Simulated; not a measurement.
# K2Sb2Mn2, PBE with spin-orbit coupling: a self-consistent calculation at fixed positions

Program: an electronic-structure code (development build), plane waves with its own PAW datasets. The cell matches entry 1521901 of the Crystallography Open Database, at 1.021 times its volume per atom.

## Input

Lengths are in Å, energies in eV and positions fractional. Keys for the starting density, mixing and convergence are left out.

```yaml
crystal:
  lattice:
    - [4.66071419, 0.0, 0.0]
    - [0.0, 4.66071419, 0.0]
    - [0.0, 0.0, 8.17663857]
  atoms:
    - { symbol: K, position: [0.0, 0.5, 0.656] }
    - { symbol: K, position: [0.5, 0.0, 0.344] }
    - { symbol: Sb, position: [0.0, 0.5, 0.196] }
    - { symbol: Sb, position: [0.5, 0.0, 0.804] }
    - { symbol: Mn, position: [0.0, 0.0, 0.0], spin: 4.5, spin_axis: [0.0, 0.0, 1.0] }
    - { symbol: Mn, position: [0.5, 0.5, 0.0], spin: -4.5, spin_axis: [0.0, 0.0, 1.0] }
kpoints:
  mp_grid: { grid: [4, 4, 3], shift: [0.5, 0.5, 0.5] }
magnetization:
  noncollinear: true
  spin_orbit: true
scf:
  occupations: { method: gaussian, width: 0.0784 }
hamiltonian:
  pseudopotentials: { kind: paw_fr }
  xc: pbe
basis:
  ecutwfc: 420
```

## Result

- Free energy: -23848.8724 eV per cell, -3974.8121 eV per atom (its zero depends on the PAW datasets)
- Energy extrapolated to zero smearing: -23848.8724 eV per cell
- Valence electrons: 78
- k-points at the start of the run: 9
- Spin: spinor wavefunctions
- Total spin moment of the cell: about (0.0, 0.0, 0.0) μB

Electrons near each atom are the smooth valence density's integral over a sphere (radii in Å: K 1.40, Sb 1.40, Mn 1.40). The spheres may overlap, only waves up to 11 Å⁻¹ are summed, and the values aren't ionic charges. The spin moments are the program's own, under a smooth weight round each atom that overlaps its neighbours', so an atom can show some of a neighbour's spin and they needn't add up to the total.

| Atom | Electrons | Spin moment (x, y, z), μB |
|---|---|---|
| K 1 | 7.85 | 0.00, 0.00, 0.00 |
| K 2 | 7.85 | 0.00, 0.00, 0.00 |
| Sb 3 | 13.22 | 0.00, 0.00, 0.00 |
| Sb 4 | 13.22 | 0.00, 0.00, 0.00 |
| Mn 5 | 13.96 | 0.00, 0.00, 3.71 |
| Mn 6 | 13.96 | 0.00, 0.00, -3.71 |

Long-wave Fourier components of the smooth valence density, as its integral over the cell times exp(-iG·r), in electrons:

| h k l | d, Å | Re | Im |
|---|---|---|---|
| 0 0 1 | 8.177 | 28.5 | 0.00 |
| 0 0 2 | 4.088 | 1.83 | 0.00 |
| 0 1 1 | 4.049 | 0.00 | 10.4 |
| 0 1 -1 | 4.049 | 0.00 | -10.4 |
| 1 0 1 | 4.049 | 0.00 | -10.4 |
| 1 0 -1 | 4.049 | 0.00 | 10.4 |
| 1 1 0 | 3.296 | -8.41 | 0.00 |
| 1 -1 0 | 3.296 | -8.41 | 0.00 |
| 0 1 2 | 3.073 | 0.00 | 20.9 |
| 0 1 -2 | 3.073 | 0.00 | -20.9 |
| 1 0 2 | 3.073 | 0.00 | -20.9 |
| 1 0 -2 | 3.073 | 0.00 | 20.9 |
| 1 1 1 | 3.057 | 20.6 | 0.00 |
| 1 1 -1 | 3.057 | 20.6 | 0.00 |

This state isn't known to be the ground state.
